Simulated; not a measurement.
# Co2Se2, a composed functional: a self-consistent calculation at fixed positions

Program: an electronic-structure code (development build), plane waves with its own PAW datasets. The cell is a known structure type with other elements put in, at an estimated volume. It was generated, and needn't be a real material.

## Input

Lengths are in Å, energies in eV and positions fractional. Keys for the starting density, mixing and convergence are left out.

```yaml
crystal:
  lattice:
    - [1.751195, 3.033159, 0.0]
    - [-1.751195, 3.033159, 0.0]
    - [0.0, 0.0, 5.847427]
  atoms:
    - { symbol: Co, position: [0.0, 0.0, 0.0], spin: 3.0 }
    - { symbol: Co, position: [0.0, 0.0, 0.5], spin: 3.0 }
    - { symbol: Se, position: [0.33333, 0.33334, 0.25] }
    - { symbol: Se, position: [0.66666, 0.66667, 0.75] }
kpoints:
  mp_grid: { grid: [6, 6, 3], shift: [0.0, 0.0, 0.0] }
magnetization:
  spin_polarized: true
scf:
  occupations: { method: fermi_dirac }
hamiltonian:
  pseudopotentials: { kind: paw }
  xc: { exchange: pbe, correlation: lda }
basis:
  ecutwfc: 420
```

## Result

- Free energy: -21325.0160 eV per cell, -5331.2540 eV per atom (its zero depends on the PAW datasets)
- Energy extrapolated to zero smearing: -21324.9484 eV per cell
- Valence electrons: 66
- k-points at the start of the run: 14
- Spin: collinear
- Total spin moment of the cell: about 0.3 μB

Electrons near each atom are the smooth valence density's integral over a sphere (radii in Å: Co 1.39, Se 1.40). The spheres may overlap, only waves up to 11 Å⁻¹ are summed, and the values aren't ionic charges. The spin moments are the program's own, from other spheres that don't overlap.

| Atom | Electrons | Spin moment, μB |
|---|---|---|
| Co 1 | 16.67 | 0.18 |
| Co 2 | 16.67 | 0.18 |
| Se 3 | 15.20 | 0.00 |
| Se 4 | 15.20 | 0.00 |

Long-wave Fourier components of the smooth valence density, as its integral over the cell times exp(-iG·r), in electrons:

| h k l | d, Å | Re | Im |
|---|---|---|---|
| 1 1 0 | 3.033 | 14.5 | 0.00 |
| 0 1 0 | 3.033 | 14.5 | 0.00 |
| 1 0 0 | 3.033 | 14.5 | 0.00 |
| 0 0 2 | 2.924 | 3.60 | 0.00 |
| 1 1 1 | 2.692 | 17.5 | 0.00 |
| 1 1 -1 | 2.692 | -17.5 | 0.00 |
| 0 1 1 | 2.692 | -17.5 | 0.00 |
| 0 1 -1 | 2.692 | 17.5 | 0.00 |
| 1 0 1 | 2.692 | -17.5 | 0.00 |
| 1 0 -1 | 2.692 | 17.5 | 0.00 |
| 0 1 2 | 2.105 | 28.3 | 0.00 |
| 0 1 -2 | 2.105 | 28.3 | 0.00 |
| 1 0 2 | 2.105 | 28.3 | 0.00 |
| 1 0 -2 | 2.105 | 28.3 | 0.00 |

This state isn't known to be the ground state.
